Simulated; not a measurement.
# O6Ba2YRu, PBE: a self-consistent calculation at fixed positions

Program: an electronic-structure code (development build), plane waves with its own PAW datasets. The cell is strained, with displaced atoms. It was generated, and needn't be a real material.

## Input

Lengths are in Å, energies in eV and positions fractional. Keys for the starting density, mixing and convergence are left out.

```yaml
crystal:
  lattice:
    - [0.020216, 4.261184, 4.182959]
    - [4.004261, 0.088836, 4.114339]
    - [4.000189, 4.188492, 0.092907]
  atoms:
    - { symbol: O, position: [0.736012, 0.265817, 0.261393] }
    - { symbol: O, position: [0.27193, 0.737507, 0.249192] }
    - { symbol: O, position: [0.257647, 0.742778, 0.742073] }
    - { symbol: O, position: [0.731935, 0.272347, 0.726955] }
    - { symbol: O, position: [0.262715, 0.263351, 0.747563] }
    - { symbol: O, position: [0.725652, 0.73577, 0.276535] }
    - { symbol: Ba, position: [0.242406, 0.230151, 0.250634] }
    - { symbol: Ba, position: [0.744277, 0.753657, 0.754834] }
    - { symbol: "Y", position: [0.001867, 0.004629, 0.006257] }
    - { symbol: Ru, position: [0.493329, 0.493377, 0.501708] }
kpoints:
  mp_grid: { grid: [4, 4, 4], shift: [0.5, 0.0, 0.5] }
magnetization:
  spin_polarized: false
scf:
  occupations: { method: fermi_dirac }
  lower_state_search: "off"
hamiltonian:
  pseudopotentials: { kind: paw }
  xc: pbe
basis:
  ecutwfc: 420
```

## Result

- Free energy: -25039.7362 eV per cell, -2503.9736 eV per atom (its zero depends on the PAW datasets)
- Energy extrapolated to zero smearing: -25039.6191 eV per cell
- Valence electrons: 83
- k-points at the start of the run: 32
- Spin: not polarised

Electrons near each atom are the smooth valence density's integral over a sphere (radii in Å: O 0.95, Ba 1.40, Y 1.40, Ru 1.40). The spheres may overlap, only waves up to 11 Å⁻¹ are summed, and the values aren't ionic charges.

| Atom | Electrons |
|---|---|
| O 1 | 5.78 |
| O 2 | 5.71 |
| O 3 | 5.73 |
| O 4 | 5.69 |
| O 5 | 5.75 |
| O 6 | 5.70 |
| Ba 7 | 7.42 |
| Ba 8 | 7.42 |
| Y 9 | 9.50 |
| Ru 10 | 16.18 |

Long-wave Fourier components of the smooth valence density, as its integral over the cell times exp(-iG·r), in electrons:

| h k l | d, Å | Re | Im |
|---|---|---|---|
| 1 1 1 | 4.797 | -8.79 | -1.54 |
| 1 0 0 | 4.765 | -8.05 | -0.67 |
| 0 1 0 | 4.665 | -6.72 | -0.59 |
| 0 0 1 | 4.658 | -6.96 | -0.15 |
| 1 0 1 | 4.178 | 18.7 | -1.24 |
| 1 1 0 | 4.100 | 18.7 | -1.24 |
| 0 1 1 | 3.992 | 18.5 | -0.38 |
| 2 1 1 | 2.985 | 12.7 | 1.22 |
| 1 1 2 | 2.892 | 11.8 | -1.34 |
| 1 -1 0 | 2.881 | 12.0 | -0.24 |
| 0 1 -1 | 2.871 | 11.9 | 1.05 |
| 1 2 1 | 2.869 | 11.6 | 1.96 |
| 1 0 -1 | 2.852 | 11.7 | -1.01 |
| 2 1 2 | 2.536 | -2.47 | -1.07 |

This state isn't known to be the ground state.
